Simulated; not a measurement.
# Sn2H2, PBE: a self-consistent calculation at fixed positions

Program: an electronic-structure code (development build), plane waves with its own PAW datasets. The cell is a known structure type with other elements put in, then strained and with its atoms displaced. It was generated, and needn't be a real material.

## Input

Lengths are in Å, energies in eV and positions fractional. Keys for the starting density, mixing and convergence are left out.

```yaml
crystal:
  lattice:
    - [4.381467, 0.070631, 0.089392]
    - [-2.129565, 3.745274, 0.000615]
    - [0.126036, 0.073768, 6.168971]
  atoms:
    - { symbol: Sn, position: [0.30752, 0.658501, 0.05742] }
    - { symbol: Sn, position: [0.7034, 0.265868, 0.890027] }
    - { symbol: H, position: [0.308964, 0.660099, 0.348465] }
    - { symbol: H, position: [0.651087, 0.328121, 0.611029] }
kpoints:
  mp_grid: { grid: [5, 5, 3], shift: [0.0, 0.0, 0.0] }
magnetization:
  spin_polarized: false
scf:
  occupations: { method: fermi_dirac }
  lower_state_search: "off"
hamiltonian:
  pseudopotentials: { kind: paw }
  xc: pbe
basis:
  ecutwfc: 420
```

## Result

- Free energy: -12078.3477 eV per cell, -3019.5869 eV per atom (its zero depends on the PAW datasets)
- Energy extrapolated to zero smearing: -12078.3419 eV per cell
- Valence electrons: 30
- k-points at the start of the run: 38
- Spin: not polarised

Electrons near each atom are the smooth valence density's integral over a sphere (radii in Å: Sn 1.40, H 0.66). The spheres may overlap, only waves up to 11 Å⁻¹ are summed, and the values aren't ionic charges.

| Atom | Electrons |
|---|---|
| Sn 1 | 12.47 |
| Sn 2 | 12.48 |
| H 3 | 0.61 |
| H 4 | 0.61 |

Long-wave Fourier components of the smooth valence density, as its integral over the cell times exp(-iG·r), in electrons:

| h k l | d, Å | Re | Im |
|---|---|---|---|
| 0 0 1 | 6.164 | 19.3 | 3.25 |
| 1 0 0 | 3.841 | -7.08 | 0.12 |
| 0 1 0 | 3.778 | -7.06 | -1.54 |
| 1 -1 0 | 3.737 | -15.3 | 3.96 |
| 1 0 1 | 3.331 | -13.8 | -1.87 |
| 0 1 1 | 3.255 | 4.35 | 1.50 |
| 1 -1 1 | 3.228 | -5.01 | 0.98 |
| 1 0 -1 | 3.193 | 4.65 | -0.67 |
| 0 1 -1 | 3.189 | -13.4 | -0.91 |
| 1 -1 -1 | 3.163 | -15.7 | 7.16 |
| 0 0 2 | 3.082 | 7.92 | 2.74 |
| 1 0 2 | 2.461 | -11.6 | -3.41 |
| 0 1 2 | 2.416 | 6.42 | 4.37 |
| 1 -1 2 | 2.405 | 0.97 | -0.16 |

This state isn't known to be the ground state.
